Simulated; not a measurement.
# Si4Pr2, PBE with spin-orbit coupling: a self-consistent calculation at fixed positions

Program: an electronic-structure code (development build), plane waves with its own PAW datasets. The cell is a known structure type with other elements put in, at an estimated volume. It was generated, and needn't be a real material.

## Input

Lengths are in Å, energies in eV and positions fractional. Keys for the starting density, mixing and convergence are left out.

```yaml
crystal:
  lattice:
    - [0.0, 3.90808852, 3.90808852]
    - [3.90808852, 0.0, 3.90808852]
    - [3.90808852, 3.90808852, 0.0]
  atoms:
    - { symbol: Si, position: [0.625, 0.625, 0.625] }
    - { symbol: Si, position: [0.125, 0.625, 0.625] }
    - { symbol: Si, position: [0.625, 0.625, 0.125] }
    - { symbol: Si, position: [0.625, 0.125, 0.625] }
    - { symbol: Pr, position: [0.0, 0.0, 0.0], spin: 2, spin_axis: [-0.68574, 0.16509, 0.70887] }
    - { symbol: Pr, position: [0.25, 0.25, 0.25], spin: 2, spin_axis: [-0.68574, 0.16509, 0.70887] }
kpoints:
  mp_grid: { grid: [4, 4, 4], shift: [0.0, 0.0, 0.0] }
magnetization:
  noncollinear: true
  spin_orbit: true
scf:
  occupations: { method: fermi_dirac }
hamiltonian:
  pseudopotentials: { kind: paw_fr }
  xc: pbe
basis:
  ecutwfc: 420
```

## Result

- Free energy: -16427.9544 eV per cell, -2737.9924 eV per atom (its zero depends on the PAW datasets)
- Energy extrapolated to zero smearing: -16427.7438 eV per cell
- Valence electrons: 42
- k-points at the start of the run: 36
- Spin: spinor wavefunctions
- Total spin moment of the cell: about (-2.8, -1.0, 2.6) μB

Electrons near each atom are the smooth valence density's integral over a sphere (radii in Å: Si 1.40, Pr 1.40). The spheres may overlap, only waves up to 11 Å⁻¹ are summed, and the values aren't ionic charges. The spin moments are the program's own, under a smooth weight round each atom that overlaps its neighbours', so an atom can show some of a neighbour's spin and they needn't add up to the total.

| Atom | Electrons | Spin moment (x, y, z), μB |
|---|---|---|
| Si 1 | 3.24 | 0.03, 0.01, -0.02 |
| Si 2 | 3.24 | 0.03, 0.01, -0.03 |
| Si 3 | 3.24 | 0.03, 0.01, -0.02 |
| Si 4 | 3.24 | 0.03, 0.01, -0.02 |
| Pr 5 | 10.54 | -1.27, -0.44, 1.18 |
| Pr 6 | 10.54 | -1.27, -0.44, 1.18 |

Long-wave Fourier components of the smooth valence density, as its integral over the cell times exp(-iG·r), in electrons:

| h k l | d, Å | Re | Im |
|---|---|---|---|
| 0 1 0 | 4.513 | 5.42 | -5.42 |
| 1 0 0 | 4.513 | 5.41 | -5.41 |
| 0 0 1 | 4.513 | 5.41 | -5.41 |
| 1 1 1 | 4.513 | 5.41 | 5.41 |
| 1 -1 0 | 2.763 | 9.79 | 0.00 |
| 0 1 -1 | 2.763 | 9.79 | 0.00 |
| 1 0 -1 | 2.763 | 9.77 | 0.00 |
| 1 2 1 | 2.763 | 9.79 | 0.00 |
| 2 1 1 | 2.763 | 9.78 | 0.00 |
| 1 1 2 | 2.763 | 9.78 | 0.00 |
| 0 2 1 | 2.357 | 4.22 | 4.22 |
| 1 2 0 | 2.357 | 4.22 | 4.22 |
| 1 -1 1 | 2.357 | 4.22 | -4.22 |
| 1 -1 -1 | 2.357 | 4.22 | 4.22 |

This state isn't known to be the ground state. An open f shell has many self-consistent states, and a run often ends in a higher one.
